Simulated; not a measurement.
# ThCo5, PBE with spin-orbit coupling: a self-consistent calculation at fixed positions

Program: an electronic-structure code (development build), plane waves with its own PAW datasets. The cell is a known structure type with other elements put in, at an estimated volume. It was generated, and needn't be a real material.

## Input

Lengths are in Å, energies in eV and positions fractional. Keys for the starting density, mixing and convergence are left out.

```yaml
crystal:
  lattice:
    - [5.078918, 0.0, 0.0]
    - [-2.539459, 4.398473, 0.0]
    - [0.0, 0.0, 4.024957]
  atoms:
    - { symbol: Th, position: [0.0, 0.0, 0.0] }
    - { symbol: Co, position: [0.3333, 0.6667, 0.0] }
    - { symbol: Co, position: [0.6666, 0.3333, 0.0] }
    - { symbol: Co, position: [0.5, 0.0, 0.5] }
    - { symbol: Co, position: [0.5, 0.5, 0.5] }
    - { symbol: Co, position: [0.0, 0.5, 0.5] }
kpoints:
  mp_grid: { grid: [4, 4, 5], shift: [0.0, 0.0, 0.0] }
magnetization:
  noncollinear: true
  spin_orbit: true
scf:
  occupations: { method: fermi_dirac }
hamiltonian:
  pseudopotentials: { kind: paw_fr }
  xc: pbe
basis:
  ecutwfc: 420
```

## Result

- Free energy: -38939.3478 eV per cell, -6489.8913 eV per atom (its zero depends on the PAW datasets)
- Energy extrapolated to zero smearing: -38939.1124 eV per cell
- Valence electrons: 97
- k-points at the start of the run: 21
- Spin: spinor wavefunctions, with every site's spin moment under 0.01 μB

Electrons near each atom are the smooth valence density's integral over a sphere (radii in Å: Th 1.40, Co 1.39). The spheres may overlap, only waves up to 11 Å⁻¹ are summed, and the values aren't ionic charges.

| Atom | Electrons |
|---|---|
| Th 1 | 8.61 |
| Co 2 | 16.85 |
| Co 3 | 16.85 |
| Co 4 | 16.84 |
| Co 5 | 16.84 |
| Co 6 | 16.84 |

Long-wave Fourier components of the smooth valence density, as its integral over the cell times exp(-iG·r), in electrons:

| h k l | d, Å | Re | Im |
|---|---|---|---|
| 0 1 0 | 4.399 | -22.5 | 0.00 |
| 1 0 0 | 4.399 | -22.5 | 0.00 |
| 1 -1 0 | 4.399 | -22.5 | 0.00 |
| 0 0 1 | 4.025 | -8.01 | 0.00 |
| 0 1 1 | 2.969 | 3.74 | 0.00 |
| 0 1 -1 | 2.969 | 3.74 | 0.00 |
| 1 0 1 | 2.969 | 3.73 | 0.00 |
| 1 0 -1 | 2.969 | 3.73 | 0.00 |
| 1 -1 1 | 2.969 | 3.73 | 0.00 |
| 1 -1 -1 | 2.969 | 3.73 | 0.00 |
| 1 1 0 | 2.539 | 13.9 | 0.01 |
| 1 -2 0 | 2.539 | 13.9 | 0.01 |
| 2 -1 0 | 2.539 | 13.9 | 0.01 |
| 0 2 0 | 2.199 | 22.1 | 0.00 |

A later search on this cell and these settings reached a state 92 meV per atom lower, so the state above isn't the ground state.
